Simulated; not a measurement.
# Fe2Ti2O6, r2SCANh: a self-consistent calculation at fixed positions

Program: an electronic-structure code (development build), plane waves with its own PAW datasets. The cell matches entry 9000907 of the Crystallography Open Database, at 0.975 times its volume per atom.

## Input

Lengths are in Å, energies in eV and positions fractional. Keys for the starting density, mixing and convergence are left out.

```yaml
crystal:
  lattice:
    - [5.064135, 0.0, 0.0]
    - [-2.532067, 4.385672, 0.0]
    - [-2.532067, 1.461887, 4.669126]
  atoms:
    - { symbol: Fe, position: [0.35605, 0.64395, 0.06815] }
    - { symbol: Fe, position: [0.64395, 0.35605, 0.93185] }
    - { symbol: Ti, position: [0.14676, 0.85324, 0.44028] }
    - { symbol: Ti, position: [0.85324, 0.14676, 0.55972] }
    - { symbol: O, position: [0.56275, 0.77953, 0.73437] }
    - { symbol: O, position: [0.22047, 0.04885, 0.73437] }
    - { symbol: O, position: [0.95115, 0.43725, 0.73437] }
    - { symbol: O, position: [0.43725, 0.22047, 0.26563] }
    - { symbol: O, position: [0.77953, 0.95115, 0.26563] }
    - { symbol: O, position: [0.04885, 0.56275, 0.26563] }
kpoints:
  mp_grid: { grid: [3, 3, 2], shift: [0, 0, 0] }
magnetization:
  spin_polarized: false
scf:
  occupations: { method: fermi_dirac }
hamiltonian:
  pseudopotentials: { kind: paw }
  xc: r2scanh
basis:
  ecutwfc: 500
```

## Result

The hybrid ran on the mesh above. Its free energy and density were then corrected to a 4×4×4 mesh, by adding the change that an r2SCAN run showed between the two meshes.

- Free energy: -17394.7397 eV per cell, -1739.4740 eV per atom (its zero depends on the PAW datasets)
- Valence electrons: 92
- k-points at the start of the run: 10
- Spin: not polarised

Electrons near each atom are the smooth valence density's integral over a sphere (radii in Å: Fe 1.40, Ti 1.40, O 0.95). The spheres may overlap, only waves up to 11 Å⁻¹ are summed, and the values aren't ionic charges.

| Atom | Electrons |
|---|---|
| Fe 1 | 15.53 |
| Fe 2 | 15.53 |
| Ti 3 | 12.07 |
| Ti 4 | 12.07 |
| O 5 | 5.79 |
| O 6 | 5.79 |
| O 7 | 5.79 |
| O 8 | 5.79 |
| O 9 | 5.79 |
| O 10 | 5.79 |

Long-wave Fourier components of the smooth valence density, as its integral over the cell times exp(-iG·r), in electrons:

| h k l | d, Å | Re | Im |
|---|---|---|---|
| 0 0 1 | 4.669 | 4.30 | 0.00 |
| 1 -1 -1 | 4.185 | -3.37 | 0.00 |
| 0 1 0 | 4.185 | -3.37 | 0.00 |
| 1 0 0 | 4.185 | -3.37 | 0.00 |
| 1 -1 0 | 3.717 | -13.5 | 0.00 |
| 1 0 -1 | 3.717 | -13.5 | 0.00 |
| 0 1 1 | 3.717 | -13.5 | 0.00 |
| 0 1 -1 | 2.736 | -28.1 | 0.00 |
| 1 0 1 | 2.736 | -28.1 | 0.00 |
| 1 -1 -2 | 2.736 | -28.1 | 0.00 |
| 2 -1 -1 | 2.532 | 21.4 | 0.00 |
| 1 1 0 | 2.532 | 21.4 | 0.00 |
| 1 -2 -1 | 2.532 | 21.4 | 0.00 |
| 1 -1 1 | 2.361 | 1.37 | 0.00 |

This state isn't known to be the ground state.
